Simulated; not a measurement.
# Zn2P2Ca, r2SCAN: a self-consistent calculation at fixed positions

Program: an electronic-structure code (development build), plane waves with its own PAW datasets. The cell matches entry 7221217 of the Crystallography Open Database, at 1.028 times its volume per atom.

## Input

Lengths are in Å, energies in eV and positions fractional. Keys for the starting density, mixing and convergence are left out.

```yaml
crystal:
  lattice:
    - [2.037981, 3.529886, 0.0]
    - [-2.037981, 3.529886, 0.0]
    - [0.0, 0.0, 6.900267]
  atoms:
    - { symbol: Zn, position: [0.3333, 0.3334, 0.6318] }
    - { symbol: Zn, position: [0.6667, 0.6666, 0.3682] }
    - { symbol: P, position: [0.3333, 0.3334, 0.2606] }
    - { symbol: P, position: [0.6667, 0.6666, 0.7394] }
    - { symbol: Ca, position: [0.0, 0.0, 0.0] }
kpoints:
  mp_grid: { grid: [5, 5, 3], shift: [0.0, 0.0, 0.0] }
magnetization:
  spin_polarized: false
scf:
  occupations: { method: fermi_dirac }
  lower_state_search: "off"
hamiltonian:
  pseudopotentials: { kind: paw }
  xc: r2scan
basis:
  ecutwfc: 500
```

## Result

- Free energy: -9995.4937 eV per cell, -1999.0987 eV per atom (its zero depends on the PAW datasets)
- Energy extrapolated to zero smearing: -9995.4936 eV per cell
- Valence electrons: 44
- k-points at the start of the run: 24
- Spin: not polarised

Electrons near each atom are the smooth valence density's integral over a sphere (radii in Å: Zn 1.40, P 1.39, Ca 1.40). The spheres may overlap, only waves up to 11 Å⁻¹ are summed, and the values aren't ionic charges.

| Atom | Electrons |
|---|---|
| Zn 1 | 11.30 |
| Zn 2 | 11.30 |
| P 3 | 4.66 |
| P 4 | 4.66 |
| Ca 5 | 8.42 |

Long-wave Fourier components of the smooth valence density, as its integral over the cell times exp(-iG·r), in electrons:

| h k l | d, Å | Re | Im |
|---|---|---|---|
| 0 0 1 | 6.900 | -6.86 | 0.00 |
| 0 1 0 | 3.530 | -5.32 | 0.00 |
| 1 0 0 | 3.530 | -5.30 | 0.00 |
| 1 1 0 | 3.530 | -5.30 | 0.00 |
| 0 0 2 | 3.450 | -0.10 | 0.00 |
| 0 1 1 | 3.143 | 19.3 | 0.00 |
| 0 1 -1 | 3.143 | 4.23 | 0.00 |
| 1 0 1 | 3.143 | 19.3 | 0.00 |
| 1 0 -1 | 3.143 | 4.22 | 0.00 |
| 1 1 1 | 3.143 | 4.22 | 0.00 |
| 1 1 -1 | 3.143 | 19.3 | 0.00 |
| 0 1 2 | 2.467 | -6.38 | 0.00 |
| 0 1 -2 | 2.467 | 19.0 | 0.00 |
| 1 0 2 | 2.467 | -6.39 | 0.00 |

This state isn't known to be the ground state.
